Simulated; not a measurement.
# FeSnTi, r2SCAN with spin-orbit coupling: a self-consistent calculation at fixed positions

Program: an electronic-structure code (development build), plane waves with its own PAW datasets. The cell is strained, with displaced atoms. It was generated, and needn't be a real material.

## Input

Lengths are in Å, energies in eV and positions fractional. Keys for the starting density, mixing and convergence are left out.

```yaml
crystal:
  lattice:
    - [-0.073494, 3.305097, 3.388825]
    - [3.029979, 0.094442, 3.220889]
    - [3.022076, 3.129257, 0.102345]
  atoms:
    - { symbol: Fe, position: [0.987947, 0.990718, 0.021439], spin: 4, spin_axis: [-0.12525, 0.87417, -0.46919] }
    - { symbol: Sn, position: [0.564322, 0.442163, 0.447174] }
    - { symbol: Ti, position: [0.196764, 0.190117, 0.333994], spin: 1, spin_axis: [-0.12525, 0.87417, -0.46919] }
kpoints:
  mp_grid: { grid: [5, 5, 5], shift: [0.5, 0.5, 0.0] }
magnetization:
  noncollinear: true
  spin_orbit: true
scf:
  occupations: { method: gaussian, width: 0.1122 }
hamiltonian:
  pseudopotentials: { kind: paw_fr }
  xc: r2scan
basis:
  ecutwfc: 500
```

## Result

- Free energy: -13014.7932 eV per cell, -4338.2644 eV per atom (its zero depends on the PAW datasets)
- Energy extrapolated to zero smearing: -13014.7856 eV per cell
- Valence electrons: 42
- k-points at the start of the run: 125
- Spin: spinor wavefunctions
- Total spin moment of the cell: about (-0.2, 1.3, -0.7) μB

Electrons near each atom are the smooth valence density's integral over a sphere (radii in Å: Fe 1.40, Sn 1.40, Ti 1.40). The spheres may overlap, only waves up to 11 Å⁻¹ are summed, and the values aren't ionic charges. The spin moments are the program's own, under a smooth weight round each atom that overlaps its neighbours', so an atom can show some of a neighbour's spin and they needn't add up to the total.

| Atom | Electrons | Spin moment (x, y, z), μB |
|---|---|---|
| Fe 1 | 15.35 | -0.33, 2.28, -1.22 |
| Sn 2 | 12.48 | 0.00, -0.02, 0.01 |
| Ti 3 | 11.03 | 0.12, -0.80, 0.43 |

Long-wave Fourier components of the smooth valence density, as its integral over the cell times exp(-iG·r), in electrons:

| h k l | d, Å | Re | Im |
|---|---|---|---|
| 1 0 0 | 3.804 | 6.65 | -3.24 |
| 1 1 1 | 3.686 | 1.92 | 5.47 |
| 0 1 0 | 3.553 | 6.70 | -10.2 |
| 0 0 1 | 3.539 | -0.69 | -11.7 |
| 1 1 0 | 3.244 | 14.6 | -3.90 |
| 1 0 1 | 3.161 | 12.8 | 0.15 |
| 0 1 1 | 3.062 | 10.5 | 5.57 |
| 2 1 1 | 2.365 | 21.1 | 2.89 |
| 1 0 -1 | 2.248 | 17.2 | 2.11 |
| 1 -1 0 | 2.227 | 19.0 | -4.15 |
| 1 2 1 | 2.206 | 18.5 | 6.99 |
| 0 1 -1 | 2.175 | 18.1 | 6.14 |
| 1 1 2 | 2.172 | 18.7 | 0.36 |
| 2 1 0 | 2.004 | -0.62 | 6.35 |

This state isn't known to be the ground state.
